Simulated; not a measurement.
# F6Rb2SrCr, PBE: a self-consistent calculation at fixed positions

Program: an electronic-structure code (development build), plane waves with its own PAW datasets. The cell is a known structure type with other elements put in, then strained and with its atoms displaced. It was generated, and needn't be a real material.

## Input

Lengths are in Å, energies in eV and positions fractional. Keys for the starting density, mixing and convergence are left out.

```yaml
crystal:
  lattice:
    - [0.112246, 4.557805, 4.291249]
    - [4.573765, 0.044631, 4.358864]
    - [4.521924, 4.57358, 0.096471]
  atoms:
    - { symbol: F, position: [0.734098, 0.20614, 0.268506] }
    - { symbol: F, position: [0.187254, 0.788625, 0.233662] }
    - { symbol: F, position: [0.196526, 0.795504, 0.795907] }
    - { symbol: F, position: [0.80204, 0.238534, 0.746594] }
    - { symbol: F, position: [0.208094, 0.216548, 0.787889] }
    - { symbol: F, position: [0.783361, 0.780673, 0.200279] }
    - { symbol: Rb, position: [0.23924, 0.213942, 0.260501] }
    - { symbol: Rb, position: [0.773853, 0.719093, 0.739337] }
    - { symbol: Sr, position: [0.510829, 0.52367, 0.474568] }
    - { symbol: Cr, position: [0.995037, 0.98182, 0.009597] }
kpoints:
  mp_grid: { grid: [4, 4, 4], shift: [0.5, 0.0, 0.0] }
magnetization:
  spin_polarized: true
  magnetic_field: 6.63
scf:
  occupations: { method: fermi_dirac, width: 0.047 }
hamiltonian:
  pseudopotentials: { kind: paw }
  xc: pbe
basis:
  ecutwfc: 420
```

## Result

- Free energy: -18317.2808 eV per cell, -1831.7281 eV per atom (its zero depends on the PAW datasets)
- Energy extrapolated to zero smearing: -18317.2701 eV per cell
- Valence electrons: 84
- k-points at the start of the run: 32
- Spin: collinear
- Total spin moment of the cell: about 3.8 μB

Electrons near each atom are the smooth valence density's integral over a sphere (radii in Å: F 0.96, Rb 1.40, Sr 1.40, Cr 1.40). The spheres may overlap, only waves up to 11 Å⁻¹ are summed, and the values aren't ionic charges. The spin moments are the program's own, from other spheres that don't overlap.

| Atom | Electrons | Spin moment, μB |
|---|---|---|
| F 1 | 6.70 | 0.01 |
| F 2 | 6.74 | 0.03 |
| F 3 | 6.77 | 0.04 |
| F 4 | 6.70 | 0.02 |
| F 5 | 6.73 | 0.01 |
| F 6 | 6.81 | 0.02 |
| Rb 7 | 7.46 | 0.01 |
| Rb 8 | 7.46 | 0.01 |
| Sr 9 | 8.08 | 0.01 |
| Cr 10 | 14.63 | 2.61 |

Long-wave Fourier components of the smooth valence density, as its integral over the cell times exp(-iG·r), in electrons:

| h k l | d, Å | Re | Im |
|---|---|---|---|
| 1 1 1 | 5.217 | 12.4 | 1.44 |
| 0 1 0 | 5.150 | 13.2 | 2.16 |
| 0 0 1 | 5.063 | 8.98 | -1.85 |
| 1 0 0 | 5.042 | 15.2 | 1.37 |
| 1 0 1 | 4.543 | 19.6 | 0.68 |
| 0 1 1 | 4.489 | 19.8 | 0.89 |
| 1 1 0 | 4.274 | 19.0 | -0.15 |
| 1 1 2 | 3.214 | 13.3 | 4.81 |
| 1 -1 0 | 3.172 | 14.4 | -5.91 |
| 1 2 1 | 3.155 | 13.4 | 2.39 |
| 2 1 1 | 3.123 | 14.2 | 2.71 |
| 0 1 -1 | 3.104 | 12.4 | 6.07 |
| 1 0 -1 | 3.039 | 13.3 | -5.23 |
| 2 1 2 | 2.745 | 2.61 | 0.00 |

This state isn't known to be the ground state.
